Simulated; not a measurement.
# Te4Se2La2, PBE: a self-consistent calculation at fixed positions

Program: an electronic-structure code (development build), plane waves with its own PAW datasets. The cell is strained, with displaced atoms. It was generated, and needn't be a real material.

## Input

Lengths are in Å, energies in eV and positions fractional. Keys for the starting density, mixing and convergence are left out.

```yaml
crystal:
  lattice:
    - [4.256818, -0.072384, -0.133307]
    - [2.34243, -12.273508, 0.340135]
    - [0.133678, 0.137964, -4.311536]
  atoms:
    - { symbol: Te, position: [0.913322, 0.150037, 0.737257] }
    - { symbol: Te, position: [0.04875, 0.86081, 0.245509] }
    - { symbol: Te, position: [0.578304, 0.854969, 0.758256] }
    - { symbol: Te, position: [0.418172, 0.142116, 0.238169] }
    - { symbol: Se, position: [0.298338, 0.412164, 0.736056] }
    - { symbol: Se, position: [0.726268, 0.591862, 0.233596] }
    - { symbol: La, position: [0.19524, 0.645764, 0.753132] }
    - { symbol: La, position: [0.814193, 0.3518, 0.26001] }
kpoints:
  mp_grid: { grid: [4, 2, 4], shift: [0.0, 0.5, 0.0] }
magnetization:
  spin_polarized: false
scf:
  occupations: { method: fermi_dirac }
  lower_state_search: "off"
hamiltonian:
  pseudopotentials: { kind: paw }
  xc: pbe
basis:
  ecutwfc: 420
```

## Result

- Free energy: -51367.4227 eV per cell, -6420.9278 eV per atom (its zero depends on the PAW datasets)
- Energy extrapolated to zero smearing: -51367.3939 eV per cell
- Valence electrons: 118
- k-points at the start of the run: 16
- Spin: not polarised

Electrons near each atom are the smooth valence density's integral over a sphere (radii in Å: Te 1.40, Se 1.40, La 1.40). The spheres may overlap, only waves up to 11 Å⁻¹ are summed, and the values aren't ionic charges.

| Atom | Electrons |
|---|---|
| Te 1 | 14.11 |
| Te 2 | 14.08 |
| Te 3 | 14.10 |
| Te 4 | 14.10 |
| Se 5 | 15.16 |
| Se 6 | 15.13 |
| La 7 | 8.22 |
| La 8 | 8.23 |

Long-wave Fourier components of the smooth valence density, as the integral over the cell of the density times exp(-iG·r), in electrons:

| h k l | d, Å | Re | Im |
|---|---|---|---|
| 0 1 0 | 12.212 | -0.68 | -0.23 |
| 0 2 0 | 6.106 | -5.19 | -0.05 |
| 0 0 1 | 4.298 | 0.82 | 0.02 |
| 1 1 0 | 4.212 | -3.01 | 1.96 |
| 1 0 0 | 4.159 | -0.65 | 2.64 |
| 0 1 -1 | 4.142 | -3.51 | 3.64 |
| 0 3 0 | 4.071 | -27.7 | 1.73 |
| 0 1 1 | 3.972 | 4.87 | 1.45 |
| 1 2 0 | 3.826 | 6.37 | -1.84 |
| 1 -1 0 | 3.710 | 8.56 | 0.03 |
| 0 2 -1 | 3.631 | 11.9 | -0.58 |
| 0 2 1 | 3.409 | -12.1 | -2.63 |
| 1 3 0 | 3.267 | -18.2 | 2.85 |
| 1 -2 0 | 3.148 | -14.0 | -1.50 |

This state isn't known to be the ground state.
